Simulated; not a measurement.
# Hf8, PBE: a self-consistent calculation at fixed positions

Program: an electronic-structure code (development build), plane waves with its own PAW datasets. The cell is strained, with displaced atoms. It was generated, and needn't be a real material.

## Input

Lengths are in Å, energies in eV and positions fractional. Keys for the starting density, mixing and convergence are left out.

```yaml
crystal:
  lattice:
    - [4.668109, 2.702578, -0.00672]
    - [-3.138209, 5.450426, 0.008471]
    - [1.540846, 2.716627, 4.955068]
  atoms:
    - { symbol: Hf, position: [0.043054, 0.178228, 0.252704] }
    - { symbol: Hf, position: [0.031996, 0.714456, 0.236474] }
    - { symbol: Hf, position: [0.53792, 0.955018, 0.244541] }
    - { symbol: Hf, position: [0.527744, 0.424832, 0.265832] }
    - { symbol: Hf, position: [0.453101, 0.569419, 0.750665] }
    - { symbol: Hf, position: [0.450749, 0.061844, 0.753685] }
    - { symbol: Hf, position: [0.944416, 0.318783, 0.760511] }
    - { symbol: Hf, position: [0.944085, 0.816456, 0.765695] }
kpoints:
  mp_grid: { grid: [4, 3, 4], shift: [0.5, 0.0, 0.5] }
magnetization:
  spin_polarized: false
scf:
  occupations: { method: gaussian, width: 0.1785 }
  lower_state_search: "off"
hamiltonian:
  pseudopotentials: { kind: paw }
  xc: pbe
basis:
  ecutwfc: 420
```

## Result

- Free energy: -125770.2651 eV per cell, -15721.2831 eV per atom (its zero depends on the PAW datasets)
- Energy extrapolated to zero smearing: -125770.2041 eV per cell
- Valence electrons: 208
- k-points at the start of the run: 24
- Spin: not polarised

Electrons near each atom are the smooth valence density's integral over a sphere (radii in Å: Hf 1.40). The spheres may overlap, only waves up to 11 Å⁻¹ are summed, and the values aren't ionic charges.

| Atom | Electrons |
|---|---|
| Hf 1 | 24.14 |
| Hf 2 | 24.13 |
| Hf 3 | 24.17 |
| Hf 4 | 24.10 |
| Hf 5 | 24.08 |
| Hf 6 | 24.16 |
| Hf 7 | 24.10 |
| Hf 8 | 24.13 |

Long-wave Fourier components of the smooth valence density, as its integral over the cell times exp(-iG·r), in electrons:

| h k l | d, Å | Re | Im |
|---|---|---|---|
| 0 1 0 | 5.990 | 6.75 | -1.19 |
| 0 0 1 | 4.956 | 4.32 | 0.03 |
| 1 0 0 | 4.743 | -0.96 | 0.74 |
| 1 0 1 | 4.733 | 2.46 | 0.02 |
| 0 1 1 | 4.562 | -0.52 | -2.33 |
| 1 1 1 | 4.014 | 3.50 | -0.61 |
| 1 -1 0 | 4.008 | 3.01 | -5.13 |
| 1 1 0 | 3.484 | 1.72 | 3.89 |
| 1 -1 1 | 3.472 | -8.09 | -4.92 |
| 0 1 -1 | 3.350 | 5.15 | 8.61 |
| 0 2 1 | 3.000 | -1.51 | 2.62 |
| 0 2 0 | 2.995 | -0.96 | 2.86 |
| 1 -1 -1 | 2.852 | 2.15 | 2.70 |
| 1 1 2 | 2.850 | 0.03 | 0.94 |

This state isn't known to be the ground state.
